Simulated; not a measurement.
# Cu3SbSe4, a composed functional: a self-consistent calculation at fixed positions

Program: an electronic-structure code (development build), plane waves with its own PAW datasets. The cell is strained, with displaced atoms. It was generated, and needn't be a real material.

## Input

Lengths are in Å, energies in eV and positions fractional. Keys for the starting density, mixing and convergence are left out.

```yaml
crystal:
  lattice:
    - [0.049459, 5.904097, -0.022812]
    - [5.704743, 0.049459, 0.084401]
    - [2.793012, 2.999506, -5.671964]
  atoms:
    - { symbol: Cu, position: [0.523228, 0.473827, 0.978533] }
    - { symbol: Sb, position: [0.042593, 0.021987, 0.959841] }
    - { symbol: Se, position: [0.629592, 0.631706, 0.246954] }
    - { symbol: Se, position: [0.408774, 0.826439, 0.759688] }
    - { symbol: Se, position: [0.18432, 0.14138, 0.265695] }
    - { symbol: Se, position: [0.840331, 0.430405, 0.737771] }
    - { symbol: Cu, position: [0.766373, 0.227485, 0.492449] }
    - { symbol: Cu, position: [0.294468, 0.791578, 0.408084] }
kpoints:
  mp_grid: { grid: [4, 4, 3], shift: [0.0, 0.0, 0.5] }
magnetization:
  spin_polarized: false
scf:
  occupations: { method: fermi_dirac, width: 0.04 }
  lower_state_search: "off"
hamiltonian:
  pseudopotentials: { kind: paw }
  xc: { exchange: r2scan, correlation: pbesol }
basis:
  ecutwfc: 500
```

## Result

- Free energy: -48352.1530 eV per cell, -6044.0191 eV per atom (its zero depends on the PAW datasets)
- Energy extrapolated to zero smearing: -48352.1438 eV per cell
- Valence electrons: 136
- k-points at the start of the run: 26
- Spin: not polarised

Electrons near each atom are the smooth valence density's integral over a sphere (radii in Å: Cu 1.40, Sb 1.40, Se 1.40). The spheres may overlap, only waves up to 11 Å⁻¹ are summed, and the values aren't ionic charges.

| Atom | Electrons |
|---|---|
| Cu 1 | 19.18 |
| Sb 2 | 12.87 |
| Se 3 | 15.14 |
| Se 4 | 15.11 |
| Se 5 | 15.33 |
| Se 6 | 15.37 |
| Cu 7 | 18.31 |
| Cu 8 | 18.86 |

Long-wave Fourier components of the smooth valence density, as its integral over the cell times exp(-iG·r), in electrons:

| h k l | d, Å | Re | Im |
|---|---|---|---|
| 0 0 1 | 5.701 | -4.05 | -4.90 |
| 1 0 1 | 5.260 | -19.9 | -0.85 |
| 1 0 0 | 5.225 | -16.5 | 1.49 |
| 0 1 0 | 5.162 | -4.95 | 1.00 |
| 0 1 1 | 5.041 | -8.93 | -6.12 |
| 1 1 1 | 4.137 | -3.81 | 6.23 |
| 1 -1 0 | 4.066 | -2.85 | -5.88 |
| 1 1 0 | 3.374 | 45.8 | -56.1 |
| 1 -1 1 | 3.353 | 49.1 | -38.0 |
| 1 1 2 | 3.324 | 59.1 | 59.8 |
| 1 -1 -1 | 3.269 | 50.9 | 20.4 |
| 1 0 2 | 3.208 | 17.0 | 3.45 |
| 0 1 -1 | 3.207 | -13.2 | 7.44 |
| 1 0 -1 | 3.184 | 6.43 | -5.18 |

This state isn't known to be the ground state.
